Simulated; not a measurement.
# Si4Os4Ho2, r2SCAN: a self-consistent calculation at fixed positions

Program: an electronic-structure code (development build), plane waves with its own PAW datasets. The cell is strained, with displaced atoms. It was generated, and needn't be a real material.

## Input

Lengths are in Å, energies in eV and positions fractional. Keys for the starting density, mixing and convergence are left out.

```yaml
crystal:
  lattice:
    - [-2.101103, 2.093609, 4.90735]
    - [4.181744, -0.006139, -0.006112]
    - [2.088826, 6.288704, -4.915949]
  atoms:
    - { symbol: Si, position: [0.080582, 0.389125, 0.310466] }
    - { symbol: Si, position: [0.570601, 0.382972, 0.81318] }
    - { symbol: Si, position: [0.428819, 0.620607, 0.193018] }
    - { symbol: Si, position: [0.93181, 0.627062, 0.691872] }
    - { symbol: Os, position: [0.132052, 0.25787, 0.626669] }
    - { symbol: Os, position: [0.618512, 0.251839, 0.119067] }
    - { symbol: Os, position: [0.383099, 0.76713, 0.876677] }
    - { symbol: Os, position: [0.88004, 0.761298, 0.382976] }
    - { symbol: Ho, position: [0.99469, 0.987053, 0.000821] }
    - { symbol: Ho, position: [0.508313, 0.988816, 0.498034] }
kpoints:
  mp_grid: { grid: [4, 5, 3], shift: [0.5, 0.0, 0.0] }
magnetization:
  spin_polarized: false
scf:
  occupations: { method: fermi_dirac }
  lower_state_search: standard
hamiltonian:
  pseudopotentials: { kind: paw }
  xc: r2scan
basis:
  ecutwfc: 500
```

## Result

- Free energy: -70809.2459 eV per cell, -7080.9246 eV per atom (its zero depends on the PAW datasets)
- Energy extrapolated to zero smearing: -70808.8157 eV per cell
- Valence electrons: 122
- k-points at the start of the run: 30
- Spin: not polarised

Electrons near each atom are the smooth valence density's integral over a sphere (radii in Å: Si 1.40, Os 1.40, Ho 1.40). The spheres may overlap, only waves up to 11 Å⁻¹ are summed, and the values aren't ionic charges.

| Atom | Electrons |
|---|---|
| Si 1 | 3.90 |
| Si 2 | 4.08 |
| Si 3 | 3.96 |
| Si 4 | 3.97 |
| Os 5 | 15.01 |
| Os 6 | 15.01 |
| Os 7 | 15.03 |
| Os 8 | 14.99 |
| Ho 9 | 18.87 |
| Ho 10 | 18.88 |

Long-wave Fourier components of the smooth valence density, as its integral over the cell times exp(-iG·r), in electrons:

| h k l | d, Å | Re | Im |
|---|---|---|---|
| 0 0 1 | 7.714 | 0.12 | 0.55 |
| 1 0 0 | 5.152 | -1.02 | 0.72 |
| 1 0 -1 | 4.906 | -16.1 | 0.22 |
| 0 0 2 | 3.857 | 27.8 | 0.35 |
| 1 0 1 | 3.851 | 23.9 | 0.01 |
| 1 -1 -1 | 3.851 | 24.2 | -3.02 |
| 0 1 0 | 3.843 | 27.1 | 2.49 |
| 1 -1 0 | 3.681 | 0.43 | 0.64 |
| 0 1 1 | 3.669 | 0.62 | -0.77 |
| 1 0 -2 | 3.558 | 0.66 | 2.89 |
| 1 -1 -2 | 3.250 | 0.25 | 0.77 |
| 0 1 -1 | 3.249 | 0.39 | -0.36 |
| 1 -1 1 | 2.965 | -5.04 | -3.31 |
| 0 1 2 | 2.956 | -4.82 | 4.77 |

This state isn't known to be the ground state.
